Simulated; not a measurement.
# RbCrF4, r2SCAN0: a self-consistent calculation at fixed positions

Program: an electronic-structure code (development build), plane waves with its own PAW datasets. The cell is a known structure type with other elements put in, at an estimated volume. It was generated, and needn't be a real material.

## Input

Lengths are in Å, energies in eV and positions fractional. Keys for the starting density, mixing and convergence are left out.

```yaml
crystal:
  lattice:
    - [3.586071, 0.0, 0.0]
    - [0.0, 3.586071, 0.0]
    - [0.0, 0.0, 6.181087]
  atoms:
    - { symbol: Rb, position: [0.5, 0.5, 0.5] }
    - { symbol: Cr, position: [0.0, 0.0, 0.0], spin: 3.0 }
    - { symbol: F, position: [0.5, 0.0, 0.0] }
    - { symbol: F, position: [0.0, 0.5, 0.0] }
    - { symbol: F, position: [0.0, 0.0, 0.277] }
    - { symbol: F, position: [0.0, 0.0, 0.723] }
kpoints:
  mp_grid: { grid: [3, 3, 2], shift: [0, 0, 0] }
magnetization:
  spin_polarized: true
scf:
  occupations: { method: cold, width: 0.0255 }
hamiltonian:
  pseudopotentials: { kind: paw }
  xc: r2scan0
basis:
  ecutwfc: 500
```

## Result

The hybrid ran on the mesh above. Its free energy and density were then corrected to a 5×5×3 mesh, by adding the change that an r2SCAN run showed between the two meshes.

- Free energy: -9902.6298 eV per cell, -1650.4383 eV per atom (its zero depends on the PAW datasets)
- Valence electrons: 51
- k-points at the start of the run: 6
- Spin: collinear
- Total spin moment of the cell: about 3.0 μB

Electrons near each atom are the smooth valence density's integral over a sphere (radii in Å: Rb 1.40, Cr 1.40, F 0.96). The spheres may overlap, only waves up to 11 Å⁻¹ are summed, and the values aren't ionic charges. The spin moments are the program's own, from other spheres that don't overlap.

| Atom | Electrons | Spin moment, μB |
|---|---|---|
| Rb 1 | 7.47 | 0.00 |
| Cr 2 | 16.41 | 2.21 |
| F 3 | 6.93 | 0.04 |
| F 4 | 6.93 | 0.04 |
| F 5 | 6.88 | 0.04 |
| F 6 | 6.88 | 0.04 |

Long-wave Fourier components of the smooth valence density, as its integral over the cell times exp(-iG·r), in electrons:

| h k l | d, Å | Re | Im |
|---|---|---|---|
| 0 0 1 | 6.181 | 16.2 | 0.00 |
| 0 1 0 | 3.586 | 17.1 | 0.00 |
| 1 0 0 | 3.586 | 17.1 | 0.00 |
| 0 1 1 | 3.102 | 11.8 | 0.00 |
| 0 1 -1 | 3.102 | 11.8 | 0.00 |
| 1 0 1 | 3.102 | 11.8 | 0.00 |
| 1 0 -1 | 3.102 | 11.8 | 0.00 |
| 0 0 2 | 3.091 | 14.3 | 0.00 |
| 1 1 0 | 2.536 | 11.5 | 0.00 |
| 1 -1 0 | 2.536 | 11.5 | 0.00 |
| 1 1 1 | 2.346 | -6.04 | 0.00 |
| 1 1 -1 | 2.346 | -6.04 | 0.00 |
| 1 -1 1 | 2.346 | -6.04 | 0.00 |
| 1 -1 -1 | 2.346 | -6.04 | 0.00 |

This state isn't known to be the ground state. A hybrid can settle in a wrong state on a partly filled d or f shell, so these values are doubtful.
